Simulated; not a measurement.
# F6FeSn, r2SCAN +U: a self-consistent calculation at fixed positions

Program: an electronic-structure code (development build), plane waves with its own PAW datasets. The cell matches entry 1537432 of the Crystallography Open Database, at 1.026 times its volume per atom.

## Input

Lengths are in Å, energies in eV and positions fractional. Keys for the starting density, mixing and convergence are left out.

```yaml
crystal:
  lattice:
    - [2.65723616, 1.53415807, 4.72722817]
    - [-2.65723616, 1.53415807, 4.72722817]
    - [0.0, -3.06831614, 4.72722817]
  atoms:
    - { symbol: F, position: [0.421, 0.809, 0.019] }
    - { symbol: F, position: [0.019, 0.421, 0.809] }
    - { symbol: F, position: [0.809, 0.019, 0.421] }
    - { symbol: F, position: [0.579, 0.191, 0.981] }
    - { symbol: F, position: [0.981, 0.579, 0.191] }
    - { symbol: F, position: [0.191, 0.981, 0.579] }
    - { symbol: Fe, position: [0.5, 0.5, 0.5] }
    - { symbol: Sn, position: [0.0, 0.0, 0.0] }
kpoints:
  mp_grid: { grid: [4, 4, 4], shift: [0.5, 0.5, 0.5] }
magnetization:
  spin_polarized: true
scf:
  occupations: { method: fermi_dirac }
hamiltonian:
  pseudopotentials: { kind: paw }
  xc: r2scan
  hubbard:
    projectors: all-electron-ortho-atomic
    sites: [{ species: Fe, l: d, u_eff: 6.03 }]
basis:
  ecutwfc: 500
```

## Result

- Free energy: -15383.8027 eV per cell, -1922.9753 eV per atom (its zero depends on the PAW datasets)
- Energy extrapolated to zero smearing: -15383.8027 eV per cell
- Valence electrons: 72
- k-points at the start of the run: 32 (the crystal's symmetry wasn't imposed)
- Spin: collinear
- Total spin moment of the cell: about 4.0 μB

Electrons near each atom are the smooth valence density's integral over a sphere (radii in Å: F 0.96, Fe 1.40, Sn 1.40). The spheres may overlap, only waves up to 11 Å⁻¹ are summed, and the values aren't ionic charges. The spin moments are the program's own, from other spheres that don't overlap.

| Atom | Electrons | Spin moment, μB |
|---|---|---|
| F 1 | 6.71 | 0.00 |
| F 2 | 6.71 | 0.00 |
| F 3 | 6.71 | 0.00 |
| F 4 | 6.71 | 0.00 |
| F 5 | 6.71 | 0.00 |
| F 6 | 6.71 | 0.00 |
| Fe 7 | 14.32 | 3.75 |
| Sn 8 | 12.51 | 0.00 |

Eigenvalues of the Hubbard occupation matrices (spin up; spin down):

- Fe 7 3d: 1.00 1.00 1.00 1.00 1.00; 0.01 0.01 0.03 0.03 1.00

Long-wave Fourier components of the smooth valence density, as its integral over the cell times exp(-iG·r), in electrons:

| h k l | d, Å | Re | Im |
|---|---|---|---|
| 1 1 1 | 4.727 | -2.51 | 0.00 |
| 0 0 1 | 4.378 | 3.14 | 0.00 |
| 0 1 0 | 4.378 | 3.20 | 0.00 |
| 1 0 0 | 4.378 | 3.19 | 0.00 |
| 1 1 0 | 3.861 | 17.8 | 0.00 |
| 0 1 1 | 3.861 | 17.7 | 0.00 |
| 1 0 1 | 3.861 | 17.7 | 0.00 |
| 1 1 2 | 2.809 | 21.9 | 0.00 |
| 1 2 1 | 2.809 | 21.9 | 0.00 |
| 2 1 1 | 2.809 | 21.9 | 0.00 |
| 0 1 -1 | 2.657 | 4.21 | 0.00 |
| 1 0 -1 | 2.657 | 4.20 | 0.00 |
| 1 -1 0 | 2.657 | 4.09 | 0.00 |
| 2 2 1 | 2.415 | -7.86 | 0.00 |

This state isn't known to be the ground state.
